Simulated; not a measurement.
# Ni2LiSn, a composed functional: a self-consistent calculation at fixed positions

Program: an electronic-structure code (development build), plane waves with its own PAW datasets. The cell is disordered. It was generated, and needn't be a real material.

## Input

Lengths are in Å, energies in eV and positions fractional. Keys for the starting density, mixing and convergence are left out.

```yaml
crystal:
  lattice:
    - [4.402115, -0.029468, -0.796615]
    - [-0.332608, 3.141548, 0.165934]
    - [0.204629, 0.014823, 4.146925]
  atoms:
    - { symbol: Ni, position: [0.408179, 0.471182, 0.20775] }
    - { symbol: Ni, position: [0.860166, 0.089731, 0.300508] }
    - { symbol: Li, position: [0.734642, 0.550929, 0.724259] }
    - { symbol: Sn, position: [0.287179, 0.981902, 0.740266] }
kpoints:
  mp_grid: { grid: [4, 6, 5], shift: [0.5, 0.0, 0.5] }
magnetization:
  spin_polarized: false
scf:
  occupations: { method: fermi_dirac }
  lower_state_search: "off"
hamiltonian:
  pseudopotentials: { kind: paw }
  xc:
    exchange: { pbe: { weight: 1.0, kappa: 0.457, mu: 0.1634 } }
    correlation: { pbe: { weight: 1.0, beta: 0.0762 } }
basis:
  ecutwfc: 420
```

## Result

- Free energy: -17789.8993 eV per cell, -4447.4748 eV per atom (its zero depends on the PAW datasets)
- Energy extrapolated to zero smearing: -17789.8499 eV per cell
- Valence electrons: 53
- k-points at the start of the run: 60
- Spin: not polarised

Electrons near each atom are the smooth valence density's integral over a sphere (radii in Å: Ni 1.38, Li 1.40, Sn 1.40). The spheres may overlap, only waves up to 11 Å⁻¹ are summed, and the values aren't ionic charges.

| Atom | Electrons |
|---|---|
| Ni 1 | 17.70 |
| Ni 2 | 17.46 |
| Li 3 | 3.27 |
| Sn 4 | 12.47 |

Long-wave Fourier components of the smooth valence density, as its integral over the cell times exp(-iG·r), in electrons:

| h k l | d, Å | Re | Im |
|---|---|---|---|
| 1 0 0 | 4.407 | -5.80 | -4.43 |
| 0 0 1 | 4.114 | -1.77 | -17.1 |
| 1 0 -1 | 3.213 | -15.1 | -5.90 |
| 0 1 0 | 3.139 | 4.61 | -8.36 |
| 1 0 1 | 2.837 | 2.95 | -4.25 |
| 1 -1 0 | 2.707 | 11.8 | 9.15 |
| 0 1 1 | 2.540 | -16.5 | 8.46 |
| 0 1 -1 | 2.454 | 2.99 | -5.49 |
| 1 1 0 | 2.429 | 19.1 | 3.85 |
| 1 -1 -1 | 2.381 | -20.7 | 11.7 |
| 2 0 0 | 2.204 | -4.31 | 23.7 |
| 1 -1 1 | 2.157 | 23.6 | -14.3 |
| 1 1 -1 | 2.130 | -18.7 | 20.1 |
| 0 0 2 | 2.057 | -24.5 | -0.20 |

This state isn't known to be the ground state.
